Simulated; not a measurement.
# SrO6GeTe, PBE: a self-consistent calculation at fixed positions

Program: an electronic-structure code (development build), plane waves with its own PAW datasets. The cell is strained, with displaced atoms. It was generated, and needn't be a real material.

## Input

Lengths are in Å, energies in eV and positions fractional. Keys for the starting density, mixing and convergence are left out.

```yaml
crystal:
  lattice:
    - [2.516875, 4.499069, -0.01211]
    - [-2.575002, 4.532629, -0.013994]
    - [0.002009, -0.016078, 5.545738]
  atoms:
    - { symbol: Sr, position: [0.993465, 0.004762, 0.998767] }
    - { symbol: O, position: [0.37725, 0.629262, 0.315837] }
    - { symbol: O, position: [0.975626, 0.400611, 0.308105] }
    - { symbol: O, position: [0.636451, 0.977848, 0.324246] }
    - { symbol: O, position: [0.006124, 0.620521, 0.679053] }
    - { symbol: O, position: [0.612454, 0.36952, 0.664813] }
    - { symbol: O, position: [0.384348, 0.997883, 0.693353] }
    - { symbol: Ge, position: [0.649723, 0.696031, 0.482591] }
    - { symbol: Te, position: [0.310265, 0.335082, 0.485183] }
kpoints:
  mp_grid: { grid: [4, 4, 3], shift: [0.0, 0.0, 0.5] }
magnetization:
  spin_polarized: false
scf:
  occupations: { method: fermi_dirac }
  lower_state_search: "off"
hamiltonian:
  pseudopotentials: { kind: paw }
  xc: pbe
basis:
  ecutwfc: 420
```

## Result

- Free energy: -18223.3771 eV per cell, -2024.8197 eV per atom (its zero depends on the PAW datasets)
- Energy extrapolated to zero smearing: -18223.3771 eV per cell
- Valence electrons: 76
- k-points at the start of the run: 26
- Spin: not polarised

Electrons near each atom are the smooth valence density's integral over a sphere (radii in Å: Sr 1.40, O 0.95, Ge 1.40, Te 1.40). The spheres may overlap, only waves up to 11 Å⁻¹ are summed, and the values aren't ionic charges.

| Atom | Electrons |
|---|---|
| Sr 1 | 7.95 |
| O 2 | 5.78 |
| O 3 | 5.84 |
| O 4 | 5.89 |
| O 5 | 5.81 |
| O 6 | 5.74 |
| O 7 | 5.76 |
| Ge 8 | 14.92 |
| Te 9 | 15.44 |

Long-wave Fourier components of the smooth valence density, as the integral over the cell of the density times exp(-iG·r), in electrons:

| h k l | d, Å | Re | Im |
|---|---|---|---|
| 0 0 1 | 5.546 | -31.4 | -2.57 |
| 1 1 0 | 4.516 | -11.7 | 0.54 |
| 0 1 0 | 4.460 | -8.05 | 1.62 |
| 1 0 0 | 4.411 | -9.13 | -0.71 |
| 1 1 -1 | 3.511 | 19.9 | -1.46 |
| 1 1 1 | 3.492 | 17.3 | 0.59 |
| 0 1 -1 | 3.481 | 14.6 | -3.17 |
| 0 1 1 | 3.470 | 17.4 | 0.50 |
| 1 0 -1 | 3.456 | 15.8 | 0.10 |
| 1 0 1 | 3.448 | 18.5 | 0.83 |
| 0 0 2 | 2.773 | 4.90 | 3.15 |
| 1 2 0 | 2.606 | 9.60 | -2.17 |
| 2 1 0 | 2.577 | 9.09 | 1.89 |
| 1 -1 0 | 2.546 | 8.11 | 3.96 |

This state isn't known to be the ground state.
